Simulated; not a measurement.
# Pd12S4, r2SCAN: a self-consistent calculation at fixed positions

Program: an electronic-structure code (development build), plane waves with its own PAW datasets. The cell is a known structure type with other elements put in, at an estimated volume. It was generated, and needn't be a real material.

## Input

Lengths are in Å, energies in eV and positions fractional. Keys for the starting density, mixing and convergence are left out.

```yaml
crystal:
  lattice:
    - [6.165043, 0.0, 0.0]
    - [0.0, 7.686944, 0.0]
    - [0.0, 0.0, 5.333882]
  atoms:
    - { symbol: Pd, position: [0.0264, 0.25, 0.87] }
    - { symbol: Pd, position: [0.4736, 0.75, 0.37] }
    - { symbol: Pd, position: [0.5264, 0.25, 0.63] }
    - { symbol: Pd, position: [0.9736, 0.75, 0.13] }
    - { symbol: S, position: [0.8834, 0.25, 0.455] }
    - { symbol: S, position: [0.6166, 0.75, 0.955] }
    - { symbol: S, position: [0.3834, 0.25, 0.045] }
    - { symbol: S, position: [0.1166, 0.75, 0.545] }
    - { symbol: Pd, position: [0.1763, 0.0636, 0.3373] }
    - { symbol: Pd, position: [0.3237, 0.9364, 0.8373] }
    - { symbol: Pd, position: [0.6763, 0.4364, 0.1627] }
    - { symbol: Pd, position: [0.8237, 0.5636, 0.6627] }
    - { symbol: Pd, position: [0.8237, 0.9364, 0.6627] }
    - { symbol: Pd, position: [0.6763, 0.0636, 0.1627] }
    - { symbol: Pd, position: [0.3237, 0.5636, 0.8373] }
    - { symbol: Pd, position: [0.1763, 0.4364, 0.3373] }
kpoints:
  mp_grid: { grid: [3, 3, 4], shift: [0.5, 0.0, 0.5] }
magnetization:
  spin_polarized: false
scf:
  occupations: { method: fermi_dirac }
  lower_state_search: "off"
hamiltonian:
  pseudopotentials: { kind: paw }
  xc: r2scan
basis:
  ecutwfc: 500
```

## Result

- Free energy: -87454.7921 eV per cell, -5465.9245 eV per atom (its zero depends on the PAW datasets)
- Energy extrapolated to zero smearing: -87454.6433 eV per cell
- Valence electrons: 240
- k-points at the start of the run: 8
- Spin: not polarised

Electrons near each atom are the smooth valence density's integral over a sphere (radii in Å: Pd 1.40, S 1.32). The spheres may overlap, only waves up to 11 Å⁻¹ are summed, and the values aren't ionic charges.

| Atom | Electrons |
|---|---|
| Pd 1 | 17.29 |
| Pd 2 | 17.29 |
| Pd 3 | 17.29 |
| Pd 4 | 17.29 |
| S 5 | 5.64 |
| S 6 | 5.64 |
| S 7 | 5.64 |
| S 8 | 5.64 |
| Pd 9 | 17.30 |
| Pd 10 | 17.30 |
| Pd 11 | 17.30 |
| Pd 12 | 17.30 |
| Pd 13 | 17.30 |
| Pd 14 | 17.30 |
| Pd 15 | 17.30 |
| Pd 16 | 17.30 |

Long-wave Fourier components of the smooth valence density, as its integral over the cell times exp(-iG·r), in electrons:

| h k l | d, Å | Re | Im |
|---|---|---|---|
| 0 1 1 | 4.382 | -0.59 | 0.00 |
| 0 1 -1 | 4.382 | 0.59 | 0.00 |
| 1 0 1 | 4.034 | 1.33 | 0.00 |
| 1 0 -1 | 4.034 | 1.33 | 0.00 |
| 0 2 0 | 3.844 | 7.54 | 0.00 |
| 1 1 1 | 3.572 | 4.89 | 0.00 |
| 1 1 -1 | 3.572 | 4.89 | 0.00 |
| 1 -1 1 | 3.572 | -4.89 | 0.00 |
| 1 -1 -1 | 3.572 | -4.89 | 0.00 |
| 2 0 0 | 3.083 | -11.0 | 0.00 |
| 2 1 0 | 2.861 | -33.4 | 0.00 |
| 2 -1 0 | 2.861 | 33.4 | 0.00 |
| 1 2 1 | 2.783 | -37.4 | 0.00 |
| 1 2 -1 | 2.783 | -37.4 | 0.00 |

This state isn't known to be the ground state.
